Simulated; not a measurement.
# O6Cu3LuBa2, a composed functional: a self-consistent calculation at fixed positions

Program: an electronic-structure code (development build), plane waves with its own PAW datasets. The cell matches entry 1534028 of the Crystallography Open Database, at 0.977 times its volume per atom.

## Input

Lengths are in Å, energies in eV and positions fractional. Keys for the starting density, mixing and convergence are left out.

```yaml
crystal:
  lattice:
    - [3.81051855, 0.0, 0.0]
    - [0.0, 3.81051855, 0.0]
    - [0.0, 0.0, 11.7503972]
  atoms:
    - { symbol: O, position: [0.0, 0.0, 0.1521] }
    - { symbol: O, position: [0.0, 0.0, 0.8479] }
    - { symbol: Cu, position: [0.0, 0.0, 0.3636] }
    - { symbol: Cu, position: [0.0, 0.0, 0.6364] }
    - { symbol: Lu, position: [0.5, 0.5, 0.5] }
    - { symbol: Ba, position: [0.5, 0.5, 0.1957] }
    - { symbol: Ba, position: [0.5, 0.5, 0.8043] }
    - { symbol: Cu, position: [0.0, 0.0, 0.0] }
    - { symbol: O, position: [0.0, 0.5, 0.3816] }
    - { symbol: O, position: [0.5, 0.0, 0.3816] }
    - { symbol: O, position: [0.0, 0.5, 0.6184] }
    - { symbol: O, position: [0.5, 0.0, 0.6184] }
kpoints:
  mp_grid: { grid: [5, 5, 2], shift: [0.0, 0.0, 0.0] }
magnetization:
  spin_polarized: false
scf:
  occupations: { method: cold, width: 0.0114 }
  lower_state_search: "off"
hamiltonian:
  pseudopotentials: { kind: paw }
  xc: { exchange: { rpw86: 0.44, rpbe: 0.56 }, correlation: pbe }
basis:
  ecutwfc: 420
```

## Result

- Free energy: -50083.8583 eV per cell, -4173.6549 eV per atom (its zero depends on the PAW datasets)
- Energy extrapolated to zero smearing: -50083.8582 eV per cell
- Valence electrons: 138
- k-points at the start of the run: 12
- Spin: not polarised

Electrons near each atom are the smooth valence density's integral over a sphere (radii in Å: O 0.95, Cu 1.40, Lu 1.40, Ba 1.40). The spheres may overlap, only waves up to 11 Å⁻¹ are summed, and the values aren't ionic charges.

| Atom | Electrons |
|---|---|
| O 1 | 5.67 |
| O 2 | 5.67 |
| Cu 3 | 19.35 |
| Cu 4 | 19.35 |
| Lu 5 | 23.04 |
| Ba 6 | 7.40 |
| Ba 7 | 7.40 |
| Cu 8 | 19.28 |
| O 9 | 5.73 |
| O 10 | 5.73 |
| O 11 | 5.73 |
| O 12 | 5.73 |

Long-wave Fourier components of the smooth valence density, as its integral over the cell times exp(-iG·r), in electrons:

| h k l | d, Å | Re | Im |
|---|---|---|---|
| 0 0 1 | 11.750 | -34.3 | 0.00 |
| 0 0 2 | 5.875 | 21.4 | 0.00 |
| 0 0 3 | 3.917 | 17.1 | 0.00 |
| 0 1 0 | 3.811 | 28.6 | 0.00 |
| 1 0 0 | 3.811 | 28.6 | 0.00 |
| 0 1 1 | 3.625 | 17.0 | 0.00 |
| 0 1 -1 | 3.625 | 17.0 | 0.00 |
| 1 0 1 | 3.625 | 17.0 | 0.00 |
| 1 0 -1 | 3.625 | 17.0 | 0.00 |
| 0 1 2 | 3.197 | -4.28 | 0.00 |
| 0 1 -2 | 3.197 | -4.28 | 0.00 |
| 1 0 2 | 3.197 | -4.28 | 0.00 |
| 1 0 -2 | 3.197 | -4.28 | 0.00 |
| 0 0 4 | 2.938 | -19.2 | 0.00 |

This state isn't known to be the ground state.
